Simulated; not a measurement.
# Li2O8P2Ni2F, PBE: a self-consistent calculation at fixed positions

Program: an electronic-structure code (development build), plane waves with its own PAW datasets. The cell is a crystal's, with a point defect. It was generated, and needn't be a real material.

## Input

Lengths are in Å, energies in eV and positions fractional. Keys for the starting density, mixing and convergence are left out.

```yaml
crystal:
  lattice:
    - [2.756098, 4.212385, 0.00282]
    - [2.765887, -4.218838, 0.010052]
    - [-0.014712, 0.00545, -6.33178]
  atoms:
    - { symbol: Li, position: [0.672824, 0.33422, 0.761325] }
    - { symbol: Li, position: [0.317817, 0.680973, 0.249963] }
    - { symbol: O, position: [0.243671, 0.762217, 0.958924] }
    - { symbol: O, position: [0.75635, 0.248108, 0.450921] }
    - { symbol: O, position: [0.75587, 0.250104, 0.043223] }
    - { symbol: O, position: [0.244818, 0.752377, 0.542962] }
    - { symbol: P, position: [0.361504, 0.659644, 0.743837] }
    - { symbol: P, position: [0.646368, 0.330685, 0.253486] }
    - { symbol: O, position: [0.69507, 0.772576, 0.753561] }
    - { symbol: O, position: [0.30548, 0.242669, 0.252616] }
    - { symbol: O, position: [0.758716, 0.707832, 0.254056] }
    - { symbol: O, position: [0.234401, 0.298418, 0.75694] }
    - { symbol: Ni, position: [0.980947, 0.981022, 0.995275] }
    - { symbol: Ni, position: [0.993125, 0.994108, 0.504985] }
    - { symbol: F, position: [0.544803, 0.913469, 0.981735] }
kpoints:
  mp_grid: { grid: [4, 4, 3], shift: [0.0, 0.0, 0.0] }
magnetization:
  spin_polarized: false
scf:
  occupations: { method: methfessel_paxton, width: 0.0643 }
  lower_state_search: "off"
hamiltonian:
  pseudopotentials: { kind: paw }
  xc: pbe
total_charge: 2
basis:
  ecutwfc: 420
```

## Result

- Free energy: -18956.3626 eV per cell, -1263.7575 eV per atom (its zero depends on the PAW datasets)
- Energy extrapolated to zero smearing: -18956.3628 eV per cell
- Valence electrons: 105
- k-points at the start of the run: 26
- Spin: not polarised

Electrons near each atom are the smooth valence density's integral over a sphere (radii in Å: Li 1.40, O 0.95, P 1.39, Ni 1.38, F 0.96). The spheres may overlap, only waves up to 11 Å⁻¹ are summed, and the values aren't ionic charges.

| Atom | Electrons |
|---|---|
| Li 1 | 3.09 |
| Li 2 | 3.19 |
| O 3 | 5.87 |
| O 4 | 5.85 |
| O 5 | 5.86 |
| O 6 | 5.78 |
| P 7 | 8.62 |
| P 8 | 8.66 |
| O 9 | 5.85 |
| O 10 | 5.72 |
| O 11 | 5.61 |
| O 12 | 5.67 |
| Ni 13 | 17.33 |
| Ni 14 | 17.09 |
| F 15 | 6.96 |

Long-wave Fourier components of the smooth valence density, as its integral over the cell times exp(-iG·r), in electrons:

| h k l | d, Å | Re | Im |
|---|---|---|---|
| 0 0 1 | 6.332 | 6.41 | 1.38 |
| 0 1 0 | 4.624 | 29.6 | 5.38 |
| 1 0 0 | 4.614 | 17.5 | 4.40 |
| 1 -1 0 | 4.216 | 20.4 | 4.83 |
| 0 1 -1 | 3.743 | 11.3 | 2.10 |
| 1 0 -1 | 3.734 | -10.9 | 2.60 |
| 0 1 1 | 3.726 | -1.34 | 5.20 |
| 1 0 1 | 3.724 | 0.01 | 3.13 |
| 1 -1 1 | 3.512 | -11.6 | 4.55 |
| 1 -1 -1 | 3.506 | 4.75 | 2.79 |
| 0 0 2 | 3.166 | 22.8 | 2.46 |
| 1 1 0 | 2.761 | 26.8 | 2.84 |
| 0 1 -2 | 2.618 | 33.2 | 3.58 |
| 1 0 -2 | 2.614 | 27.0 | 4.48 |

This state isn't known to be the ground state.
